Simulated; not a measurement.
# ZnTi, r2SCAN0: a self-consistent calculation at fixed positions

Program: an electronic-structure code (development build), plane waves with its own PAW datasets. The cell is a known structure type with other elements put in, at an estimated volume. It was generated, and needn't be a real material.

## Input

Lengths are in Å, energies in eV and positions fractional. Keys for the starting density, mixing and convergence are left out.

```yaml
crystal:
  lattice:
    - [3.079373, 0.0, 0.0]
    - [0.0, 3.079373, 0.0]
    - [0.0, 0.0, 3.079373]
  atoms:
    - { symbol: Zn, position: [0.5, 0.5, 0.5] }
    - { symbol: Ti, position: [0.0, 0.0, 0.0] }
kpoints:
  mp_grid: { grid: [4, 4, 4], shift: [0, 0, 0] }
magnetization:
  spin_polarized: false
scf:
  occupations: { method: gaussian, width: 0.0318 }
hamiltonian:
  pseudopotentials: { kind: paw }
  xc: r2scan0
basis:
  ecutwfc: 500
```

## Result

The hybrid ran on the mesh above. Its free energy and density were then corrected to a 6×6×6 mesh, by adding the change that an r2SCAN run showed between the two meshes.

- Free energy: -5827.4037 eV per cell, -2913.7018 eV per atom (its zero depends on the PAW datasets)
- Valence electrons: 24
- k-points at the start of the run: 10
- Spin: not polarised

Electrons near each atom are the smooth valence density's integral over a sphere (radii in Å: Zn 1.40, Ti 1.40). The spheres may overlap, only waves up to 11 Å⁻¹ are summed, and the values aren't ionic charges.

| Atom | Electrons |
|---|---|
| Zn 1 | 11.78 |
| Ti 2 | 10.79 |

Long-wave Fourier components of the smooth valence density, as its integral over the cell times exp(-iG·r), in electrons:

| h k l | d, Å | Re | Im |
|---|---|---|---|
| 0 0 1 | 3.079 | -1.25 | 0.00 |
| 0 1 0 | 3.079 | -1.25 | 0.00 |
| 1 0 0 | 3.079 | -1.25 | 0.00 |
| 0 1 1 | 2.177 | 12.1 | 0.00 |
| 0 1 -1 | 2.177 | 12.1 | 0.00 |
| 1 0 1 | 2.177 | 12.1 | 0.00 |
| 1 0 -1 | 2.177 | 12.1 | 0.00 |
| 1 1 0 | 2.177 | 12.1 | 0.00 |
| 1 -1 0 | 2.177 | 12.1 | 0.00 |
| 1 1 1 | 1.778 | -1.67 | 0.00 |
| 1 1 -1 | 1.778 | -1.67 | 0.00 |
| 1 -1 1 | 1.778 | -1.67 | 0.00 |
| 1 -1 -1 | 1.778 | -1.67 | 0.00 |
| 0 0 2 | 1.540 | 8.28 | 0.00 |

This state isn't known to be the ground state.
